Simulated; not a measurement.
# Zn2CaSbIn, a composed functional: a self-consistent calculation at fixed positions

Program: an electronic-structure code (development build), plane waves with its own PAW datasets. The cell is a crystal's, with a point defect. It was generated, and needn't be a real material.

## Input

Lengths are in Å, energies in eV and positions fractional. Keys for the starting density, mixing and convergence are left out.

```yaml
crystal:
  lattice:
    - [4.318102, 0.045916, -0.022274]
    - [-2.119287, 3.782512, 0.072419]
    - [-0.037436, 0.118929, 7.168388]
  atoms:
    - { symbol: Zn, position: [0.318631, 0.666803, 0.615554] }
    - { symbol: Zn, position: [0.654101, 0.346592, 0.369496] }
    - { symbol: Ca, position: [0.998582, 0.989404, 0.98855] }
    - { symbol: Sb, position: [0.328318, 0.621703, 0.225679] }
    - { symbol: In, position: [0.66376, 0.325533, 0.727977] }
kpoints:
  mp_grid: { grid: [3, 3, 2], shift: [0, 0, 0] }
magnetization:
  spin_polarized: false
scf:
  occupations: { method: fermi_dirac, width: 0.0232 }
hamiltonian:
  pseudopotentials: { kind: paw }
  xc:
    exchange: pbe
    correlation: pbe
    exx: { coeff: 0.355, omega: 0.144 }
basis:
  ecutwfc: 420
```

## Result

The hybrid ran on the mesh above. Its free energy and density were then corrected to a 5×5×3 mesh, by adding the change that a PBE run showed between the two meshes.

- Free energy: -20550.6296 eV per cell, -4110.1259 eV per atom (its zero depends on the PAW datasets)
- Valence electrons: 62
- k-points at the start of the run: 10
- Spin: not polarised

Electrons near each atom are the smooth valence density's integral over a sphere (radii in Å: Zn 1.40, Ca 1.40, Sb 1.40, In 1.40). The spheres may overlap, only waves up to 11 Å⁻¹ are summed, and the values aren't ionic charges.

| Atom | Electrons |
|---|---|
| Zn 1 | 11.23 |
| Zn 2 | 11.32 |
| Ca 3 | 8.46 |
| Sb 4 | 13.33 |
| In 5 | 11.67 |

Long-wave Fourier components of the smooth valence density, as its integral over the cell times exp(-iG·r), in electrons:

| h k l | d, Å | Re | Im |
|---|---|---|---|
| 0 0 1 | 7.165 | -6.75 | -1.92 |
| 0 1 0 | 3.803 | -15.3 | 0.11 |
| 1 0 0 | 3.789 | -12.4 | -2.31 |
| 1 -1 0 | 3.721 | -9.74 | 0.98 |
| 0 0 2 | 3.583 | -11.3 | -4.50 |
| 0 1 1 | 3.406 | 15.9 | 6.11 |
| 1 0 1 | 3.359 | 7.38 | 0.77 |
| 1 0 -1 | 3.341 | 16.8 | -3.15 |
| 1 -1 -1 | 3.337 | 6.86 | 4.74 |
| 0 1 -1 | 3.315 | 8.80 | -2.69 |
| 1 -1 1 | 3.268 | 17.1 | -0.13 |
| 0 1 2 | 2.652 | 26.4 | 4.65 |
| 1 -1 -2 | 2.614 | -4.48 | -4.91 |
| 1 0 2 | 2.612 | -2.36 | 1.54 |

This state isn't known to be the ground state.
